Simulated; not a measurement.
# FeI, a composed functional: a self-consistent calculation at fixed positions

Program: an electronic-structure code (development build), plane waves with its own PAW datasets. The cell is a known structure type with other elements put in, then strained and with its atoms displaced. It was generated, and needn't be a real material.

## Input

Lengths are in Å, energies in eV and positions fractional. Keys for the starting density, mixing and convergence are left out.

```yaml
crystal:
  lattice:
    - [0.006712, 3.017122, 3.031244]
    - [3.04679, -0.006121, 3.044076]
    - [3.034765, 3.017929, 0.005904]
  atoms:
    - { symbol: Fe, position: [0.20579, 0.254664, 0.299833], spin: 4.0 }
    - { symbol: I, position: [0.988397, 0.002218, 0.951338] }
kpoints:
  mp_grid: { grid: [5, 5, 5], shift: [0, 0, 0] }
magnetization:
  spin_polarized: true
scf:
  occupations: { method: gaussian, width: 0.1566 }
hamiltonian:
  pseudopotentials: { kind: paw }
  xc:
    exchange: hjs_pbesol
    correlation: pbesol
    exx: { coeff: 0.313, omega: 0.263 }
basis:
  ecutwfc: 420
```

## Result

- Free energy: -11923.3433 eV per cell, -5961.6717 eV per atom (its zero depends on the PAW datasets)
- Energy extrapolated to zero smearing: -11923.3433 eV per cell
- Valence electrons: 33
- k-points at the start of the run: 63
- Spin: collinear
- Total spin moment of the cell: about 3.0 μB

Electrons near each atom are the smooth valence density's integral over a sphere (radii in Å: Fe 1.40, I 1.40). The spheres may overlap, only waves up to 11 Å⁻¹ are summed, and the values aren't ionic charges. The spin moments are the program's own, from other spheres that don't overlap.

| Atom | Electrons | Spin moment, μB |
|---|---|---|
| Fe 1 | 15.55 | 2.64 |
| I 2 | 15.32 | 0.01 |

Long-wave Fourier components of the smooth valence density, as its integral over the cell times exp(-iG·r), in electrons:

| h k l | d, Å | Re | Im |
|---|---|---|---|
| 0 1 0 | 3.512 | 11.1 | -12.6 |
| 1 1 1 | 3.502 | 11.5 | 16.4 |
| 0 0 1 | 3.493 | 7.03 | -8.32 |
| 1 0 0 | 3.492 | 14.8 | -11.1 |
| 0 1 1 | 3.037 | -1.13 | 6.86 |
| 1 1 0 | 3.035 | -1.05 | -2.28 |
| 1 0 1 | 3.021 | -2.12 | 4.20 |
| 1 2 1 | 2.153 | 15.8 | 1.57 |
| 1 -1 0 | 2.144 | 15.7 | 3.37 |
| 0 1 -1 | 2.143 | 15.4 | 0.35 |
| 1 0 -1 | 2.140 | 14.3 | 3.45 |
| 1 1 2 | 2.140 | 13.9 | 0.99 |
| 2 1 1 | 2.138 | 15.3 | 4.91 |
| 0 2 1 | 1.835 | 8.36 | 8.89 |

This state isn't known to be the ground state.
